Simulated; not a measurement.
# Ti2O4, r2SCAN0: a self-consistent calculation at fixed positions

Program: an electronic-structure code (development build), plane waves with its own PAW datasets. The cell is strained, with displaced atoms. It was generated, and needn't be a real material.

## Input

Lengths are in Å, energies in eV and positions fractional. Keys for the starting density, mixing and convergence are left out.

```yaml
crystal:
  lattice:
    - [-2.00262677, 1.93518264, 4.79350755]
    - [1.85354921, -1.76143898, 4.66519375]
    - [1.97229155, 1.73110377, -4.72444855]
  atoms:
    - { symbol: Ti, position: [0.99965154, 0.00515447, 0.00571241], spin: 1.0 }
    - { symbol: Ti, position: [0.74523528, 0.2483596, 0.49022692], spin: 1.0 }
    - { symbol: O, position: [0.18935265, 0.16541944, 0.99871832] }
    - { symbol: O, position: [0.94488433, 0.43855488, 0.51322944] }
    - { symbol: O, position: [0.5724354, 0.06244818, 0.49302873] }
    - { symbol: O, position: [0.83151842, 0.81774721, 0.00284627] }
kpoints:
  mp_grid: { grid: [3, 3, 4], shift: [0, 0, 0] }
magnetization:
  spin_polarized: true
scf:
  occupations: { method: gaussian, width: 0.1982 }
hamiltonian:
  pseudopotentials: { kind: paw }
  xc: r2scan0
basis:
  ecutwfc: 500
```

## Result

The hybrid ran on the mesh above. Its free energy and density were then corrected to a 5×5×7 mesh, by adding the change that an r2SCAN run showed between the two meshes.

- Free energy: -7284.3308 eV per cell, -1214.0551 eV per atom (its zero depends on the PAW datasets)
- Valence electrons: 48
- k-points at the start of the run: 19
- Spin: collinear, with every site's spin moment under 0.01 μB

Electrons near each atom are the smooth valence density's integral over a sphere (radii in Å: Ti 1.40, O 0.95). The spheres may overlap, only waves up to 11 Å⁻¹ are summed, and the values aren't ionic charges.

| Atom | Electrons |
|---|---|
| Ti 1 | 13.18 |
| Ti 2 | 12.79 |
| O 3 | 6.01 |
| O 4 | 5.94 |
| O 5 | 6.00 |
| O 6 | 5.98 |

Long-wave Fourier components of the smooth valence density, as its integral over the cell times exp(-iG·r), in electrons:

| h k l | d, Å | Re | Im |
|---|---|---|---|
| 1 1 -1 | 4.725 | 0.52 | 0.03 |
| 1 0 -1 | 3.583 | 11.8 | -12.4 |
| 0 1 0 | 3.507 | 12.5 | -11.7 |
| 1 0 0 | 3.459 | 12.1 | 11.4 |
| 0 1 -1 | 3.375 | 12.4 | 12.2 |
| 1 -1 0 | 2.666 | -0.04 | -0.46 |
| 0 0 1 | 2.626 | 0.03 | -0.46 |
| 2 1 -2 | 2.469 | -1.97 | -0.88 |
| 2 1 -1 | 2.433 | -1.00 | 2.14 |
| 1 2 -1 | 2.396 | -1.97 | -1.95 |
| 2 0 -1 | 2.372 | 1.89 | 1.28 |
| 2 2 -2 | 2.363 | 8.42 | -0.07 |
| 1 2 -2 | 2.346 | -1.97 | 1.30 |
| 1 1 0 | 2.300 | 1.67 | 0.41 |

This state isn't known to be the ground state. A hybrid can settle in a wrong state on a partly filled d or f shell, so these values are doubtful.
